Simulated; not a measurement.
# H2As2Re2Bi2Mg2Ba, PBE: a self-consistent calculation at fixed positions

Program: an electronic-structure code (development build), plane waves with its own PAW datasets. The cell is a stack of two films. It was generated, and needn't be a real material.

## Input

Lengths are in Å, energies in eV and positions fractional. Keys for the starting density, mixing and convergence are left out.

```yaml
crystal:
  lattice:
    - [5.595595, -0.004777, -0.000283]
    - [2.080619, 4.272347, 0.000279]
    - [-0.000595, 0.001058, 11.756331]
  atoms:
    - { symbol: H, position: [0.638778, 0.680708, 0.231761] }
    - { symbol: H, position: [0.05753, 0.533661, 0.163936] }
    - { symbol: As, position: [0.792554, 0.898987, 0.032634] }
    - { symbol: As, position: [0.801669, 0.41596, 0.018414] }
    - { symbol: Re, position: [0.27294, 0.888956, 0.119322] }
    - { symbol: Re, position: [0.475897, 0.334568, 0.230722] }
    - { symbol: Bi, position: [0.596021, 0.316476, 0.795665] }
    - { symbol: Bi, position: [0.933897, 0.683207, 0.454237] }
    - { symbol: Mg, position: [0.593508, 0.338804, 0.403948] }
    - { symbol: Mg, position: [0.909229, 0.64397, 0.905396] }
    - { symbol: Ba, position: [0.255573, 0.03066, 0.663093] }
kpoints:
  mp_grid: { grid: [4, 4, 2], shift: [0.0, 0.0, 0.0] }
magnetization:
  spin_polarized: false
scf:
  occupations: { method: fermi_dirac }
  lower_state_search: "off"
hamiltonian:
  pseudopotentials: { kind: paw }
  xc: pbe
basis:
  ecutwfc: 420
```

## Result

- Free energy: -66054.0617 eV per cell, -6004.9147 eV per atom (its zero depends on the PAW datasets)
- Energy extrapolated to zero smearing: -66053.9081 eV per cell
- Valence electrons: 122
- k-points at the start of the run: 20
- Spin: not polarised

Electrons near each atom are the smooth valence density's integral over a sphere (radii in Å: H 0.66, As 1.40, Re 1.40, Bi 1.40, Mg 1.40, Ba 1.40). The spheres may overlap, only waves up to 11 Å⁻¹ are summed, and the values aren't ionic charges.

| Atom | Electrons |
|---|---|
| H 1 | 0.52 |
| H 2 | 0.50 |
| As 3 | 14.66 |
| As 4 | 14.47 |
| Re 5 | 13.11 |
| Re 6 | 13.39 |
| Bi 7 | 12.92 |
| Bi 8 | 12.80 |
| Mg 9 | 9.44 |
| Mg 10 | 10.52 |
| Ba 11 | 7.37 |

Long-wave Fourier components of the smooth valence density, as its integral over the cell times exp(-iG·r), in electrons:

| h k l | d, Å | Re | Im |
|---|---|---|---|
| 0 0 1 | 11.756 | 27.2 | -13.1 |
| 0 0 2 | 5.878 | 15.5 | -1.21 |
| 1 0 0 | 5.033 | -4.90 | 25.4 |
| 1 0 -1 | 4.627 | 8.99 | 8.36 |
| 1 0 1 | 4.626 | -0.93 | 22.3 |
| 1 1 0 | 4.320 | 6.69 | 13.4 |
| 0 1 0 | 4.274 | -11.6 | -2.01 |
| 1 1 1 | 4.055 | 6.24 | -13.9 |
| 1 1 -1 | 4.055 | -5.24 | -3.93 |
| 0 1 1 | 4.017 | 5.85 | 5.93 |
| 0 1 -1 | 4.017 | 1.24 | 3.34 |
| 0 0 3 | 3.919 | 0.67 | -22.0 |
| 1 0 -2 | 3.823 | 52.0 | 23.3 |
| 1 0 2 | 3.823 | 9.81 | 27.1 |

This state isn't known to be the ground state.
